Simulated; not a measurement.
# Gd2Se2, PBE: a self-consistent calculation at fixed positions

Program: an electronic-structure code (development build), plane waves with its own PAW datasets. The cell matches entry 9008640 of the Crystallography Open Database, at 1.027 times its volume per atom.

## Input

Lengths are in Å, energies in eV and positions fractional. Keys for the starting density, mixing and convergence are left out.

```yaml
crystal:
  lattice:
    - [2.91150713, 2.91150713, 5.82301425]
    - [-2.91150713, 2.91150713, 0.0]
    - [2.91150713, 2.91150713, 0.0]
  atoms:
    - { symbol: Gd, position: [0.0, 0.0, 0.0], spin: 7.0 }
    - { symbol: Gd, position: [0.5, 0.5, 0.0], spin: 7.0 }
    - { symbol: Se, position: [0.0, 0.5, 0.5], spin: 0.0 }
    - { symbol: Se, position: [0.5, 0.0, 0.5], spin: 0.0 }
kpoints:
  mp_grid: { grid: [3, 5, 5], shift: [0.5, 0.0, 0.0] }
magnetization:
  spin_polarized: true
scf:
  occupations: { method: fermi_dirac, width: 0.0286 }
hamiltonian:
  pseudopotentials: { kind: paw }
  xc: pbe
basis:
  ecutwfc: 420
```

## Result

- Free energy: -29610.0629 eV per cell, -7402.5157 eV per atom (its zero depends on the PAW datasets)
- Energy extrapolated to zero smearing: -29610.0566 eV per cell
- Valence electrons: 68
- k-points at the start of the run: 24
- Spin: collinear
- Total spin moment of the cell: about 13.4 μB

Electrons near each atom are the smooth valence density's integral over a sphere (radii in Å: Gd 1.40, Se 1.40). The spheres may overlap, only waves up to 11 Å⁻¹ are summed, and the values aren't ionic charges. The spin moments are the program's own, from other spheres that don't overlap.

| Atom | Electrons | Spin moment, μB |
|---|---|---|
| Gd 1 | 15.74 | 6.72 |
| Gd 2 | 15.74 | 6.72 |
| Se 3 | 15.18 | -0.04 |
| Se 4 | 15.18 | -0.04 |

Long-wave Fourier components of the smooth valence density, as its integral over the cell times exp(-iG·r), in electrons:

| h k l | d, Å | Re | Im |
|---|---|---|---|
| 1 1 0 | 3.362 | -0.56 | 0.00 |
| 1 -1 0 | 3.362 | -0.56 | 0.00 |
| 2 0 1 | 3.362 | -0.55 | 0.00 |
| 0 0 1 | 3.362 | -0.55 | 0.00 |
| 1 1 1 | 2.912 | 41.7 | 0.00 |
| 1 -1 1 | 2.912 | 41.7 | 0.00 |
| 2 0 0 | 2.912 | 41.7 | 0.00 |
| 0 2 0 | 2.059 | 29.7 | 0.00 |
| 2 0 2 | 2.059 | 29.7 | 0.00 |
| 3 1 1 | 2.059 | 29.7 | 0.00 |
| 1 -1 -1 | 2.059 | 29.7 | 0.00 |
| 3 -1 1 | 2.059 | 29.7 | 0.00 |
| 1 1 -1 | 2.059 | 29.7 | 0.00 |
| 0 2 1 | 1.756 | -2.98 | 0.00 |

This state isn't known to be the ground state.
